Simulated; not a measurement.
# Ce2Nb2As8, a composed functional: a self-consistent calculation at fixed positions

Program: an electronic-structure code (development build), plane waves with its own PAW datasets. The cell is a known structure type with other elements put in, at an estimated volume. It was generated, and needn't be a real material.

## Input

Lengths are in Å, energies in eV and positions fractional. Keys for the starting density, mixing and convergence are left out.

```yaml
crystal:
  lattice:
    - [-0.49142, 0.0, 6.107867]
    - [6.574202, 0.0, 0.0]
    - [3.041391, 6.769646, 3.053933]
  atoms:
    - { symbol: Ce, position: [0.8798, 0.1298, 0.2404] }
    - { symbol: Ce, position: [0.1202, 0.8702, 0.7596] }
    - { symbol: Nb, position: [0.353, 0.603, 0.294] }
    - { symbol: Nb, position: [0.647, 0.397, 0.706] }
    - { symbol: As, position: [0.486, 0.2958, 0.4342] }
    - { symbol: As, position: [0.0798, 0.77, 0.4342] }
    - { symbol: As, position: [0.514, 0.7042, 0.5658] }
    - { symbol: As, position: [0.9202, 0.23, 0.5658] }
    - { symbol: As, position: [0.7846, 0.4446, 0.9106] }
    - { symbol: As, position: [0.3048, 0.1448, 0.9106] }
    - { symbol: As, position: [0.2154, 0.5554, 0.0894] }
    - { symbol: As, position: [0.6952, 0.8552, 0.0894] }
kpoints:
  mp_grid: { grid: [3, 3, 3], shift: [0.5, 0.5, 0.0] }
magnetization:
  spin_polarized: false
scf:
  occupations: { method: fermi_dirac }
  lower_state_search: standard
hamiltonian:
  pseudopotentials: { kind: paw }
  xc: { exchange: r2scan, correlation: pbesol }
basis:
  ecutwfc: 500
```

## Result

- Free energy: -61302.4329 eV per cell, -5108.5361 eV per atom (its zero depends on the PAW datasets)
- Energy extrapolated to zero smearing: -61302.2804 eV per cell
- Valence electrons: 170
- k-points at the start of the run: 10
- Spin: not polarised

Electrons near each atom are the smooth valence density's integral over a sphere (radii in Å: Ce 1.40, Nb 1.40, As 1.40). The spheres may overlap, only waves up to 11 Å⁻¹ are summed, and the values aren't ionic charges.

| Atom | Electrons |
|---|---|
| Ce 1 | 9.35 |
| Ce 2 | 9.35 |
| Nb 3 | 12.23 |
| Nb 4 | 12.23 |
| As 5 | 14.32 |
| As 6 | 14.32 |
| As 7 | 14.32 |
| As 8 | 14.32 |
| As 9 | 14.39 |
| As 10 | 14.39 |
| As 11 | 14.39 |
| As 12 | 14.39 |

Long-wave Fourier components of the smooth valence density, as its integral over the cell times exp(-iG·r), in electrons:

| h k l | d, Å | Re | Im |
|---|---|---|---|
| 0 0 1 | 6.770 | -8.66 | 0.00 |
| 0 1 1 | 5.899 | 17.7 | 0.00 |
| 0 1 0 | 5.899 | -17.7 | 0.00 |
| 1 0 1 | 5.568 | -6.34 | 0.00 |
| 1 0 0 | 5.568 | -6.34 | 0.00 |
| 1 -1 1 | 3.837 | 32.7 | 0.00 |
| 1 -1 -1 | 3.837 | -32.7 | 0.00 |
| 0 1 2 | 3.717 | 13.9 | 0.00 |
| 0 1 -1 | 3.717 | -13.9 | 0.00 |
| 1 0 2 | 3.630 | 13.3 | 0.00 |
| 1 0 -1 | 3.630 | 13.3 | 0.00 |
| 1 1 2 | 3.629 | -26.9 | 0.00 |
| 1 1 0 | 3.629 | 26.9 | 0.00 |
| 0 0 2 | 3.385 | 24.2 | 0.00 |

This state isn't known to be the ground state.
